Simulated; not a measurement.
# BiAgCs2Br6, r2SCAN: a self-consistent calculation at fixed positions

Program: an electronic-structure code (development build), plane waves with its own PAW datasets. The cell is strained, with displaced atoms. It was generated, and needn't be a real material.

## Input

Lengths are in Å, energies in eV and positions fractional. Keys for the starting density, mixing and convergence are left out.

```yaml
crystal:
  lattice:
    - [0.020259, 5.690939, 5.64772]
    - [5.557539, 0.006863, 5.661116]
    - [5.559231, 5.706027, 0.005171]
  atoms:
    - { symbol: Bi, position: [0.035239, 0.99281, 0.958438] }
    - { symbol: Ag, position: [0.497664, 0.523325, 0.503974] }
    - { symbol: Cs, position: [0.28798, 0.262436, 0.186164] }
    - { symbol: Cs, position: [0.768534, 0.751474, 0.753183] }
    - { symbol: Br, position: [0.31199, 0.733403, 0.250656] }
    - { symbol: Br, position: [0.295248, 0.730986, 0.719883] }
    - { symbol: Br, position: [0.740868, 0.264964, 0.760035] }
    - { symbol: Br, position: [0.77156, 0.232495, 0.18958] }
    - { symbol: Br, position: [0.239404, 0.242331, 0.743994] }
    - { symbol: Br, position: [0.694768, 0.723262, 0.293076] }
kpoints:
  mp_grid: { grid: [3, 3, 3], shift: [0.0, 0.5, 0.0] }
magnetization:
  spin_polarized: false
scf:
  occupations: { method: fermi_dirac }
  lower_state_search: "off"
hamiltonian:
  pseudopotentials: { kind: paw }
  xc: r2scan
basis:
  ecutwfc: 500
```

## Result

- Free energy: -48154.3644 eV per cell, -4815.4364 eV per atom (its zero depends on the PAW datasets)
- Energy extrapolated to zero smearing: -48154.3643 eV per cell
- Valence electrons: 94
- k-points at the start of the run: 14
- Spin: not polarised

Electrons near each atom are the smooth valence density's integral over a sphere (radii in Å: Bi 1.40, Ag 1.40, Cs 1.40, Br 1.40). The spheres may overlap, only waves up to 11 Å⁻¹ are summed, and the values aren't ionic charges.

| Atom | Electrons |
|---|---|
| Bi 1 | 12.67 |
| Ag 2 | 18.35 |
| Cs 3 | 6.67 |
| Cs 4 | 6.66 |
| Br 5 | 6.14 |
| Br 6 | 6.28 |
| Br 7 | 6.11 |
| Br 8 | 6.14 |
| Br 9 | 6.15 |
| Br 10 | 6.31 |

Long-wave Fourier components of the smooth valence density, as its integral over the cell times exp(-iG·r), in electrons:

| h k l | d, Å | Re | Im |
|---|---|---|---|
| 1 1 1 | 6.514 | -5.71 | 4.33 |
| 0 0 1 | 6.506 | -2.58 | 4.51 |
| 0 1 0 | 6.504 | -6.82 | 3.15 |
| 1 0 0 | 6.483 | -10.8 | -2.49 |
| 1 0 1 | 5.695 | 27.4 | 4.12 |
| 1 1 0 | 5.652 | 27.6 | -7.73 |
| 0 1 1 | 5.548 | 27.3 | -5.71 |
| 0 1 -1 | 4.014 | 24.8 | -9.73 |
| 2 1 1 | 4.009 | 26.5 | -6.03 |
| 1 1 2 | 3.982 | 25.2 | 0.92 |
| 1 -1 0 | 3.966 | 25.5 | 3.49 |
| 1 2 1 | 3.966 | 25.2 | -10.5 |
| 1 0 -1 | 3.953 | 24.6 | -6.84 |
| 1 0 2 | 3.428 | -6.18 | 3.01 |

This state isn't known to be the ground state.
